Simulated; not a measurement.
# Bi2O2Br2, PBE: a self-consistent calculation at fixed positions

Program: an electronic-structure code (development build), plane waves with its own PAW datasets. The cell is a known structure type with other elements put in, then strained and with its atoms displaced. It was generated, and needn't be a real material.

## Input

Lengths are in Å, energies in eV and positions fractional. Keys for the starting density, mixing and convergence are left out.

```yaml
crystal:
  lattice:
    - [3.905895, 0.160311, 0.012762]
    - [0.160311, 3.886804, 0.037997]
    - [0.029089, 0.086607, 8.884932]
  atoms:
    - { symbol: Bi, position: [0.942073, 0.514879, 0.097054] }
    - { symbol: Bi, position: [0.445188, 0.945538, 0.857957] }
    - { symbol: O, position: [0.976642, 0.01045, 0.021321] }
    - { symbol: O, position: [0.448143, 0.540131, 0.977679] }
    - { symbol: Br, position: [0.91832, 0.498673, 0.633996] }
    - { symbol: Br, position: [0.520635, 0.048713, 0.323051] }
kpoints:
  mp_grid: { grid: [5, 5, 2], shift: [0.5, 0.5, 0.5] }
magnetization:
  spin_polarized: false
scf:
  occupations: { method: fermi_dirac }
  lower_state_search: "off"
hamiltonian:
  pseudopotentials: { kind: paw }
  xc: pbe
basis:
  ecutwfc: 420
```

## Result

- Free energy: -31493.0504 eV per cell, -5248.8417 eV per atom (its zero depends on the PAW datasets)
- Energy extrapolated to zero smearing: -31493.0503 eV per cell
- Valence electrons: 56
- k-points at the start of the run: 25
- Spin: not polarised

Electrons near each atom are the smooth valence density's integral over a sphere (radii in Å: Bi 1.40, O 0.95, Br 1.40). The spheres may overlap, only waves up to 11 Å⁻¹ are summed, and the values aren't ionic charges.

| Atom | Electrons |
|---|---|
| Bi 1 | 12.96 |
| Bi 2 | 12.93 |
| O 3 | 5.79 |
| O 4 | 5.87 |
| Br 5 | 5.97 |
| Br 6 | 6.02 |

Long-wave Fourier components of the smooth valence density, as its integral over the cell times exp(-iG·r), in electrons:

| h k l | d, Å | Re | Im |
|---|---|---|---|
| 0 0 1 | 8.884 | 24.0 | 1.79 |
| 0 0 2 | 4.442 | 8.03 | -0.48 |
| 1 0 0 | 3.896 | -0.37 | 1.90 |
| 0 1 0 | 3.876 | -0.50 | 3.75 |
| 0 1 1 | 3.578 | -4.09 | 8.58 |
| 1 0 1 | 3.575 | 4.98 | -8.66 |
| 1 0 -1 | 3.561 | -2.32 | 5.61 |
| 0 1 -1 | 3.528 | 2.02 | -0.62 |
| 0 0 3 | 2.961 | 4.27 | -1.85 |
| 0 1 2 | 2.949 | -6.82 | 17.8 |
| 1 0 2 | 2.937 | 12.3 | -20.3 |
| 1 0 -2 | 2.921 | -1.13 | 20.8 |
| 0 1 -2 | 2.893 | -3.66 | -15.3 |
| 1 1 0 | 2.868 | -8.84 | -6.19 |

This state isn't known to be the ground state.
